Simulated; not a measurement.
# S4Al2Cu2, r2SCAN +U: a self-consistent calculation at fixed positions

Program: an electronic-structure code (development build), plane waves with its own PAW datasets. The cell matches entry 1542201 of the Crystallography Open Database, at 1.035 times its volume per atom.

## Input

Lengths are in Å, energies in eV and positions fractional. Keys for the starting density, mixing and convergence are left out.

```yaml
crystal:
  lattice:
    - [-2.68678955, 2.68678955, 5.27039666]
    - [2.68678955, -2.68678955, 5.27039666]
    - [2.68678955, 2.68678955, -5.27039666]
  atoms:
    - { symbol: S, position: [0.375, 0.395, 0.52] }
    - { symbol: S, position: [0.605, 0.125, 0.98] }
    - { symbol: S, position: [0.875, 0.855, 0.48] }
    - { symbol: S, position: [0.145, 0.625, 0.02] }
    - { symbol: Al, position: [0.5, 0.5, 0.0] }
    - { symbol: Al, position: [0.25, 0.75, 0.5] }
    - { symbol: Cu, position: [0.0, 0.0, 0.0] }
    - { symbol: Cu, position: [0.75, 0.25, 0.5] }
kpoints:
  mp_grid: { grid: [4, 4, 5], shift: [0.0, 0.0, 0.5] }
magnetization:
  spin_polarized: true
scf:
  occupations: { method: fermi_dirac }
hamiltonian:
  pseudopotentials: { kind: paw }
  xc: r2scan
  hubbard:
    projectors: all-electron-ortho-atomic
    sites: [{ species: Cu, l: d, u: 7.18, j: 0.49 }]
basis:
  ecutwfc: 500
```

## Result

- Free energy: -17973.4559 eV per cell, -2246.6820 eV per atom (its zero depends on the PAW datasets)
- Energy extrapolated to zero smearing: -17973.4559 eV per cell
- Valence electrons: 68
- k-points at the start of the run: 27
- Spin: collinear, with every site's spin moment under 0.01 μB

Electrons near each atom are the smooth valence density's integral over a sphere (radii in Å: S 1.32, Al 1.40, Cu 1.40). The spheres may overlap, only waves up to 11 Å⁻¹ are summed, and the values aren't ionic charges.

| Atom | Electrons |
|---|---|
| S 1 | 5.56 |
| S 2 | 5.56 |
| S 3 | 5.56 |
| S 4 | 5.56 |
| Al 5 | 2.50 |
| Al 6 | 2.50 |
| Cu 7 | 18.62 |
| Cu 8 | 18.62 |

Long-wave Fourier components of the smooth valence density, as its integral over the cell times exp(-iG·r), in electrons:

| h k l | d, Å | Re | Im |
|---|---|---|---|
| 0 1 0 | 4.787 | 14.7 | -14.7 |
| 0 1 -1 | 4.787 | 14.7 | 14.7 |
| 1 0 0 | 4.787 | 14.7 | 14.7 |
| 1 0 -1 | 4.787 | 14.7 | -14.7 |
| 0 2 -1 | 3.082 | 30.6 | -11.1 |
| 1 1 0 | 3.082 | 30.6 | 11.1 |
| 1 1 -2 | 3.082 | 30.6 | 11.1 |
| 2 0 -1 | 3.082 | 30.6 | -11.1 |
| 1 2 -2 | 2.941 | 14.6 | -14.6 |
| 1 2 -1 | 2.941 | 14.6 | 14.6 |
| 2 1 -2 | 2.941 | 14.6 | 14.6 |
| 2 1 -1 | 2.941 | 14.6 | -14.6 |
| 1 -1 1 | 2.687 | 19.9 | 0.00 |
| 1 -1 -1 | 2.687 | 19.9 | 0.00 |

This state isn't known to be the ground state.
